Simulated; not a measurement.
# Cr2Cl4, PBE +U: a self-consistent calculation at fixed positions

Program: an electronic-structure code (development build), plane waves with its own PAW datasets. The cell is a known structure type with other elements put in, at an estimated volume. It was generated, and needn't be a real material.

## Input

Lengths are in Å, energies in eV and positions fractional. Keys for the starting density, mixing and convergence are left out.

```yaml
crystal:
  lattice:
    - [5.98923996, 0.0, 0.0]
    - [0.0, 5.98923996, 0.0]
    - [0.0, 0.0, 3.93703693]
  atoms:
    - { symbol: Cr, position: [0.0, 0.0, 0.0], spin: 4.0 }
    - { symbol: Cr, position: [0.5, 0.5, 0.5], spin: 4.0 }
    - { symbol: Cl, position: [0.304, 0.304, 0.0] }
    - { symbol: Cl, position: [0.696, 0.696, 0.0] }
    - { symbol: Cl, position: [0.804, 0.196, 0.5] }
    - { symbol: Cl, position: [0.196, 0.804, 0.5] }
kpoints:
  mp_grid: { grid: [3, 3, 5], shift: [0.0, 0.0, 0.0] }
magnetization:
  spin_polarized: true
scf:
  occupations: { method: fermi_dirac, width: 0.0143 }
hamiltonian:
  pseudopotentials: { kind: paw }
  xc: pbe
  hubbard:
    projectors: all-electron-ortho-atomic
    sites: [{ species: Cr, l: d, u_eff: 4.62 }]
basis:
  ecutwfc: 420
```

## Result

- Free energy: -11075.7852 eV per cell, -1845.9642 eV per atom (its zero depends on the PAW datasets)
- Energy extrapolated to zero smearing: -11075.7852 eV per cell
- Valence electrons: 56
- k-points at the start of the run: 23 (the crystal's symmetry wasn't imposed)
- Spin: collinear
- Total spin moment of the cell: about 8.0 μB

Electrons near each atom are the smooth valence density's integral over a sphere (radii in Å: Cr 1.40, Cl 1.28). The spheres may overlap, only waves up to 11 Å⁻¹ are summed, and the values aren't ionic charges. The spin moments are the program's own, from other spheres that don't overlap.

| Atom | Electrons | Spin moment, μB |
|---|---|---|
| Cr 1 | 12.75 | 3.62 |
| Cr 2 | 12.75 | 3.62 |
| Cl 3 | 6.25 | -0.03 |
| Cl 4 | 6.25 | -0.03 |
| Cl 5 | 6.25 | -0.03 |
| Cl 6 | 6.25 | -0.03 |

Long-wave Fourier components of the smooth valence density, as the integral over the cell of the density times exp(-iG·r), in electrons:

| h k l | d, Å | Re | Im |
|---|---|---|---|
| 1 1 0 | 4.235 | 24.1 | 0.00 |
| 1 -1 0 | 4.235 | 24.1 | 0.00 |
| 0 1 1 | 3.290 | 14.3 | 0.00 |
| 0 1 -1 | 3.290 | 14.3 | 0.00 |
| 1 0 1 | 3.290 | 14.3 | 0.00 |
| 1 0 -1 | 3.290 | 14.3 | 0.00 |
| 0 2 0 | 2.995 | 7.77 | 0.00 |
| 2 0 0 | 2.995 | 7.77 | 0.00 |
| 1 1 1 | 2.884 | -11.9 | 0.00 |
| 1 1 -1 | 2.884 | -11.9 | 0.00 |
| 1 -1 1 | 2.884 | 11.9 | 0.00 |
| 1 -1 -1 | 2.884 | 11.9 | 0.00 |
| 1 2 0 | 2.679 | 6.87 | 0.00 |
| 1 -2 0 | 2.679 | -6.87 | 0.00 |

This state isn't known to be the ground state.
